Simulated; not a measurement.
# Pd6Cd2Ge2, PBE: a self-consistent calculation at fixed positions

Program: an electronic-structure code (development build), plane waves with its own PAW datasets. The cell is a known structure type with other elements put in, at an estimated volume. It was generated, and needn't be a real material.

## Input

Lengths are in Å, energies in eV and positions fractional. Keys for the starting density, mixing and convergence are left out.

```yaml
crystal:
  lattice:
    - [2.805675, 4.859572, 0.0]
    - [-2.805675, 4.859572, 0.0]
    - [0.0, -3.239711, 5.47767]
  atoms:
    - { symbol: Pd, position: [0.5621, 0.9638, 0.7149] }
    - { symbol: Pd, position: [0.189, 0.5621, 0.7149] }
    - { symbol: Pd, position: [0.9638, 0.189, 0.7149] }
    - { symbol: Pd, position: [0.4379, 0.0362, 0.2851] }
    - { symbol: Pd, position: [0.811, 0.4379, 0.2851] }
    - { symbol: Pd, position: [0.0362, 0.811, 0.2851] }
    - { symbol: Cd, position: [0.36694, 0.36694, 0.10082] }
    - { symbol: Cd, position: [0.63306, 0.63306, 0.89918] }
    - { symbol: Ge, position: [0.15927, 0.15927, 0.47781] }
    - { symbol: Ge, position: [0.84073, 0.84073, 0.52219] }
kpoints:
  mp_grid: { grid: [4, 4, 4], shift: [0.0, 0.0, 0.5] }
magnetization:
  spin_polarized: false
scf:
  occupations: { method: fermi_dirac }
  lower_state_search: "off"
hamiltonian:
  pseudopotentials: { kind: paw }
  xc: pbe
basis:
  ecutwfc: 420
```

## Result

- Free energy: -66925.2363 eV per cell, -6692.5236 eV per atom (its zero depends on the PAW datasets)
- Energy extrapolated to zero smearing: -66925.1960 eV per cell
- Valence electrons: 176
- k-points at the start of the run: 12
- Spin: not polarised

Electrons near each atom are the smooth valence density's integral over a sphere (radii in Å: Pd 1.40, Cd 1.40, Ge 1.40). The spheres may overlap, only waves up to 11 Å⁻¹ are summed, and the values aren't ionic charges.

| Atom | Electrons |
|---|---|
| Pd 1 | 18.03 |
| Pd 2 | 18.03 |
| Pd 3 | 18.03 |
| Pd 4 | 18.03 |
| Pd 5 | 18.03 |
| Pd 6 | 18.03 |
| Cd 7 | 19.25 |
| Cd 8 | 19.25 |
| Ge 9 | 15.86 |
| Ge 10 | 15.86 |

Long-wave Fourier components of the smooth valence density, as its integral over the cell times exp(-iG·r), in electrons:

| h k l | d, Å | Re | Im |
|---|---|---|---|
| 0 0 1 | 5.478 | -16.7 | 0.00 |
| 0 1 0 | 4.660 | 2.90 | 0.00 |
| 1 0 0 | 4.660 | 2.90 | 0.00 |
| 1 1 -1 | 4.660 | 2.90 | 0.00 |
| 1 1 0 | 4.183 | -24.2 | 0.00 |
| 0 1 -1 | 4.183 | -24.2 | 0.00 |
| 1 0 -1 | 4.183 | -24.2 | 0.00 |
| 0 1 1 | 3.137 | -34.7 | 0.00 |
| 1 0 1 | 3.137 | -34.7 | 0.00 |
| 1 1 -2 | 3.137 | -34.7 | 0.00 |
| 1 2 -1 | 2.806 | 14.3 | 0.00 |
| 1 -1 0 | 2.806 | 14.3 | 0.00 |
| 2 1 -1 | 2.806 | 14.3 | 0.00 |
| 0 0 2 | 2.739 | -33.1 | 0.00 |

This state isn't known to be the ground state.
